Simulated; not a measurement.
# GeNa3Ni4O8, a composed functional: a self-consistent calculation at fixed positions

Program: an electronic-structure code (development build), plane waves with its own PAW datasets. The cell is a stack of two films. It was generated, and needn't be a real material.

## Input

Lengths are in Å, energies in eV and positions fractional. Keys for the starting density, mixing and convergence are left out.

```yaml
crystal:
  lattice:
    - [4.603519, -0.013809, 0.014796]
    - [-0.016677, 4.480604, 0.046318]
    - [0.034116, 0.109261, 10.407564]
  atoms:
    - { symbol: Ge, position: [0.659527, 0.08232, 0.303626] }
    - { symbol: Na, position: [0.158526, 0.084098, 0.100477] }
    - { symbol: Na, position: [0.151926, 0.584406, 0.303666] }
    - { symbol: Na, position: [0.660674, 0.589028, 0.098816] }
    - { symbol: Ni, position: [0.026753, 0.762148, 0.806962] }
    - { symbol: Ni, position: [0.534733, 0.764125, 0.613235] }
    - { symbol: Ni, position: [0.545402, 0.255292, 0.881229] }
    - { symbol: Ni, position: [0.032455, 0.247947, 0.536303] }
    - { symbol: O, position: [0.366477, 0.97602, 0.762264] }
    - { symbol: O, position: [0.709109, 0.545134, 0.764849] }
    - { symbol: O, position: [0.199715, 0.547797, 0.657019] }
    - { symbol: O, position: [0.867758, 0.977989, 0.655614] }
    - { symbol: O, position: [0.864323, 0.015894, 0.913852] }
    - { symbol: O, position: [0.189312, 0.497691, 0.916272] }
    - { symbol: O, position: [0.677503, 0.510217, 0.498947] }
    - { symbol: O, position: [0.374719, 0.01974, 0.503917] }
kpoints:
  mp_grid: { grid: [4, 4, 2], shift: [0.5, 0.0, 0.5] }
magnetization:
  spin_polarized: false
scf:
  occupations: { method: cold, width: 0.2383 }
  lower_state_search: "off"
hamiltonian:
  pseudopotentials: { kind: paw }
  xc:
    exchange: { pbe: { weight: 1.0, kappa: 0.759, mu: 0.2645 } }
    correlation: lda
basis:
  ecutwfc: 420
```

## Result

- Free energy: -37020.9173 eV per cell, -2313.8073 eV per atom (its zero depends on the PAW datasets)
- Energy extrapolated to zero smearing: -37020.9152 eV per cell
- Valence electrons: 161
- k-points at the start of the run: 16
- Spin: not polarised

Electrons near each atom are the smooth valence density's integral over a sphere (radii in Å: Ge 1.40, Na 1.40, Ni 1.38, O 0.95). The spheres may overlap, only waves up to 11 Å⁻¹ are summed, and the values aren't ionic charges.

| Atom | Electrons |
|---|---|
| Ge 1 | 12.55 |
| Na 2 | 8.33 |
| Na 3 | 8.30 |
| Na 4 | 8.30 |
| Ni 5 | 19.10 |
| Ni 6 | 19.03 |
| Ni 7 | 17.96 |
| Ni 8 | 17.80 |
| O 9 | 5.58 |
| O 10 | 5.62 |
| O 11 | 5.57 |
| O 12 | 5.62 |
| O 13 | 5.65 |
| O 14 | 5.59 |
| O 15 | 5.56 |
| O 16 | 5.61 |

Long-wave Fourier components of the smooth valence density, as its integral over the cell times exp(-iG·r), in electrons:

| h k l | d, Å | Re | Im |
|---|---|---|---|
| 0 0 1 | 10.406 | -11.8 | 40.2 |
| 0 0 2 | 5.203 | -3.37 | 2.48 |
| 1 0 0 | 4.603 | -1.58 | 5.79 |
| 0 1 0 | 4.480 | 6.11 | 1.61 |
| 1 0 1 | 4.220 | 0.77 | 2.18 |
| 1 0 -1 | 4.200 | -2.45 | -0.93 |
| 0 1 1 | 4.146 | -17.9 | -4.17 |
| 0 1 -1 | 4.084 | 13.0 | -1.78 |
| 0 0 3 | 3.469 | -17.2 | 24.2 |
| 1 0 2 | 3.459 | -3.73 | -0.97 |
| 1 0 -2 | 3.436 | 2.90 | -4.00 |
| 0 1 2 | 3.430 | 12.4 | -24.3 |
| 0 1 -2 | 3.360 | -18.7 | -24.2 |
| 1 -1 0 | 3.221 | -2.44 | 1.75 |

This state isn't known to be the ground state.
